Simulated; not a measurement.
# Mn2O12Mo2Ba4, PBE: a self-consistent calculation at fixed positions

Program: an electronic-structure code (development build), plane waves with its own PAW datasets. The cell is strained, with displaced atoms. It was generated, and needn't be a real material.

## Input

Lengths are in Å, energies in eV and positions fractional. Keys for the starting density, mixing and convergence are left out.

```yaml
crystal:
  lattice:
    - [-8.199323, 4.045886, 4.194208]
    - [4.041034, 0.014158, 4.062795]
    - [4.085027, 4.046453, -0.029835]
  atoms:
    - { symbol: Mn, position: [0.991636, 0.989954, 0.994521] }
    - { symbol: Mn, position: [0.506803, 0.498931, 0.507811] }
    - { symbol: O, position: [0.363514, 0.620709, 0.658403] }
    - { symbol: O, position: [0.855609, 0.150009, 0.123316] }
    - { symbol: O, position: [0.119088, 0.804173, 0.412162] }
    - { symbol: O, position: [0.651011, 0.37816, 0.926706] }
    - { symbol: O, position: [0.119802, 0.834702, 0.877091] }
    - { symbol: O, position: [0.632992, 0.367806, 0.356843] }
    - { symbol: O, position: [0.35713, 0.642696, 0.094973] }
    - { symbol: O, position: [0.870473, 0.134647, 0.619686] }
    - { symbol: O, position: [0.117988, 0.392388, 0.852895] }
    - { symbol: O, position: [0.623675, 0.886729, 0.352145] }
    - { symbol: O, position: [0.363142, 0.11204, 0.635164] }
    - { symbol: O, position: [0.862845, 0.590198, 0.126186] }
    - { symbol: Mo, position: [0.244769, 0.727677, 0.737726] }
    - { symbol: Mo, position: [0.761144, 0.257866, 0.250172] }
    - { symbol: Ba, position: [0.12571, 0.383991, 0.386015] }
    - { symbol: Ba, position: [0.64347, 0.841772, 0.912387] }
    - { symbol: Ba, position: [0.377139, 0.145082, 0.135827] }
    - { symbol: Ba, position: [0.87686, 0.603999, 0.623377] }
kpoints:
  mp_grid: { grid: [2, 4, 4], shift: [0.5, 0.5, 0.5] }
magnetization:
  spin_polarized: false
scf:
  occupations: { method: gaussian, width: 0.0896 }
  lower_state_search: "off"
hamiltonian:
  pseudopotentials: { kind: paw }
  xc: pbe
basis:
  ecutwfc: 420
```

## Result

- Free energy: -48327.6620 eV per cell, -2416.3831 eV per atom (its zero depends on the PAW datasets)
- Energy extrapolated to zero smearing: -48327.6194 eV per cell
- Valence electrons: 170
- k-points at the start of the run: 16
- Spin: not polarised

Electrons near each atom are the smooth valence density's integral over a sphere (radii in Å: Mn 1.40, O 0.95, Mo 1.40, Ba 1.40). The spheres may overlap, only waves up to 11 Å⁻¹ are summed, and the values aren't ionic charges.

| Atom | Electrons |
|---|---|
| Mn 1 | 14.40 |
| Mn 2 | 14.21 |
| O 3 | 5.81 |
| O 4 | 5.84 |
| O 5 | 5.77 |
| O 6 | 5.82 |
| O 7 | 5.65 |
| O 8 | 5.71 |
| O 9 | 5.68 |
| O 10 | 5.72 |
| O 11 | 5.72 |
| O 12 | 5.64 |
| O 13 | 5.62 |
| O 14 | 5.82 |
| Mo 15 | 14.13 |
| Mo 16 | 14.71 |
| Ba 17 | 7.44 |
| Ba 18 | 7.43 |
| Ba 19 | 7.39 |
| Ba 20 | 7.43 |

Long-wave Fourier components of the smooth valence density, as its integral over the cell times exp(-iG·r), in electrons:

| h k l | d, Å | Re | Im |
|---|---|---|---|
| 1 0 0 | 9.483 | 3.53 | 3.12 |
| 0 1 0 | 4.905 | -8.57 | 1.67 |
| 1 -1 -1 | 4.898 | 4.43 | -1.90 |
| 0 0 1 | 4.891 | 1.89 | 0.56 |
| 2 0 0 | 4.742 | -3.11 | 0.90 |
| 1 0 -1 | 4.731 | -4.61 | 0.80 |
| 0 1 1 | 4.686 | -0.47 | -0.46 |
| 1 -1 0 | 4.664 | -4.30 | 0.55 |
| 1 1 0 | 4.103 | 41.7 | 2.84 |
| 2 -1 -1 | 4.081 | 43.5 | -2.69 |
| 1 0 1 | 4.043 | 43.4 | 7.14 |
| 2 0 -1 | 3.786 | -1.26 | 1.47 |
| 1 1 1 | 3.736 | -0.20 | 1.35 |
| 2 -1 0 | 3.711 | -3.60 | 2.65 |

This state isn't known to be the ground state.
